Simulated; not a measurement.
# Sc2P2H4O4, r2SCAN: a self-consistent calculation at fixed positions

Program: an electronic-structure code (development build), plane waves with its own PAW datasets. The cell is a known structure type with other elements put in, at an estimated volume. It was generated, and needn't be a real material.

## Input

Lengths are in Å, energies in eV and positions fractional. Keys for the starting density, mixing and convergence are left out.

```yaml
crystal:
  lattice:
    - [0.0, 5.496014, 0.0]
    - [4.841081, -2.748007, 0.0]
    - [2.121606, 0.0, -6.430575]
  atoms:
    - { symbol: Sc, position: [0.2503, 0.0, 0.0] }
    - { symbol: Sc, position: [0.7497, 0.0, 0.0] }
    - { symbol: P, position: [0.80832, 0.61664, 0.73192] }
    - { symbol: P, position: [0.19168, 0.38336, 0.26808] }
    - { symbol: H, position: [0.663, 0.692, 0.581] }
    - { symbol: H, position: [0.971, 0.308, 0.419] }
    - { symbol: H, position: [0.337, 0.308, 0.419] }
    - { symbol: H, position: [0.029, 0.692, 0.581] }
    - { symbol: O, position: [0.9156, 0.8312, 0.8565] }
    - { symbol: O, position: [0.0844, 0.1688, 0.1435] }
    - { symbol: O, position: [0.6438, 0.2876, 0.8444] }
    - { symbol: O, position: [0.3562, 0.7124, 0.1556] }
kpoints:
  mp_grid: { grid: [4, 4, 3], shift: [0.0, 0.0, 0.5] }
magnetization:
  spin_polarized: false
scf:
  occupations: { method: fermi_dirac, width: 0.0245 }
  lower_state_search: "off"
hamiltonian:
  pseudopotentials: { kind: paw }
  xc: r2scan
basis:
  ecutwfc: 500
```

## Result

- Free energy: -8138.2921 eV per cell, -678.1910 eV per atom (its zero depends on the PAW datasets)
- Energy extrapolated to zero smearing: -8138.2849 eV per cell
- Valence electrons: 60
- k-points at the start of the run: 17
- Spin: not polarised

Electrons near each atom are the smooth valence density's integral over a sphere (radii in Å: Sc 1.40, P 1.39, H 0.66, O 0.95). The spheres may overlap, only waves up to 11 Å⁻¹ are summed, and the values aren't ionic charges.

| Atom | Electrons |
|---|---|
| Sc 1 | 10.36 |
| Sc 2 | 10.36 |
| P 3 | 7.62 |
| P 4 | 7.62 |
| H 5 | 0.77 |
| H 6 | 0.77 |
| H 7 | 0.77 |
| H 8 | 0.77 |
| O 9 | 6.02 |
| O 10 | 6.02 |
| O 11 | 6.01 |
| O 12 | 6.01 |

Long-wave Fourier components of the smooth valence density, as its integral over the cell times exp(-iG·r), in electrons:

| h k l | d, Å | Re | Im |
|---|---|---|---|
| 0 0 1 | 6.431 | 28.1 | 0.00 |
| 1 0 0 | 4.718 | 5.50 | 0.00 |
| 1 -1 0 | 4.718 | 5.50 | 0.00 |
| 0 1 0 | 4.597 | 13.7 | 0.00 |
| 0 1 1 | 4.459 | 15.7 | 0.00 |
| 1 0 1 | 4.134 | -15.1 | 0.00 |
| 1 -1 -1 | 4.134 | -15.1 | 0.00 |
| 1 0 -1 | 3.542 | 15.6 | 0.00 |
| 1 -1 1 | 3.542 | 15.6 | 0.00 |
| 0 1 -1 | 3.285 | 19.6 | 0.00 |
| 0 0 2 | 3.215 | 5.65 | 0.00 |
| 0 1 2 | 3.136 | 18.6 | 0.00 |
| 1 0 2 | 2.881 | -9.52 | 0.00 |
| 1 -1 -2 | 2.881 | -9.52 | 0.00 |

This state isn't known to be the ground state.
